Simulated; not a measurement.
# CH3F, HSE06: a self-consistent calculation at fixed positions

Program: an electronic-structure code (development build), plane waves with its own PAW datasets. The system is an isolated atom, molecule or cluster in a periodic box.

## Input

Lengths are in Å, energies in eV and positions fractional. Keys for the starting density, mixing and convergence are left out.

```yaml
crystal:
  lattice:
    - [10.370821, 0.0, 0.0]
    - [0.0, 10.018594, 0.0]
    - [0.0, 0.0, 10.11686]
  atoms:
    - { symbol: C, position: [0.487436705, 0.487094165, 0.484765834] }
    - { symbol: H, position: [0.410953097, 0.429355476, 0.489684527] }
    - { symbol: H, position: [0.454853623, 0.574598909, 0.427687102] }
    - { symbol: H, position: [0.524446569, 0.525137173, 0.578730864] }
    - { symbol: F, position: [0.589046903, 0.425401091, 0.421269136] }
kpoints:
  mp_grid: { grid: [1, 1, 1], shift: [0, 0, 0] }
magnetization:
  spin_polarized: false
scf:
  occupations: { method: fermi_dirac }
hamiltonian:
  pseudopotentials: { kind: paw }
  xc: hse06
basis:
  ecutwfc: 420
```

## Result

- Free energy: -1106.6095 eV per cell, -221.3219 eV per atom (its zero depends on the PAW datasets)
- Valence electrons: 14
- k-points at the start of the run: 1
- Spin: not polarised

Electrons near each atom are the smooth valence density's integral over a sphere (radii in Å: C 1.06, H 0.66, F 0.96). The spheres may overlap, only waves up to 11 Å⁻¹ are summed, and the values aren't ionic charges.

| Atom | Electrons |
|---|---|
| C 1 | 4.94 |
| H 2 | 1.04 |
| H 3 | 0.88 |
| H 4 | 0.88 |
| F 5 | 6.85 |

Long-wave Fourier components of the smooth valence density, as its integral over the cell times exp(-iG·r), in electrons:

| h k l | d, Å | Re | Im |
|---|---|---|---|
| 1 0 0 | 10.371 | -12.3 | 2.85 |
| 0 0 1 | 10.117 | -12.5 | -3.72 |
| 0 1 0 | 10.019 | -12.5 | -3.31 |
| 1 0 1 | 7.242 | 12.5 | 0.75 |
| 1 0 -1 | 7.242 | 9.42 | -5.45 |
| 1 1 0 | 7.205 | 12.6 | 0.26 |
| 1 -1 0 | 7.205 | 9.50 | -5.16 |
| 0 1 1 | 7.119 | 9.77 | 6.11 |
| 0 1 -1 | 7.119 | 12.6 | -0.33 |
| 1 1 1 | 5.869 | -11.3 | -3.83 |
| 1 1 -1 | 5.869 | -11.0 | 3.14 |
| 1 -1 1 | 5.869 | -11.0 | 2.52 |
| 1 -1 -1 | 5.869 | -6.09 | 6.26 |
| 2 0 0 | 5.185 | 7.93 | -4.40 |

This state isn't known to be the ground state.
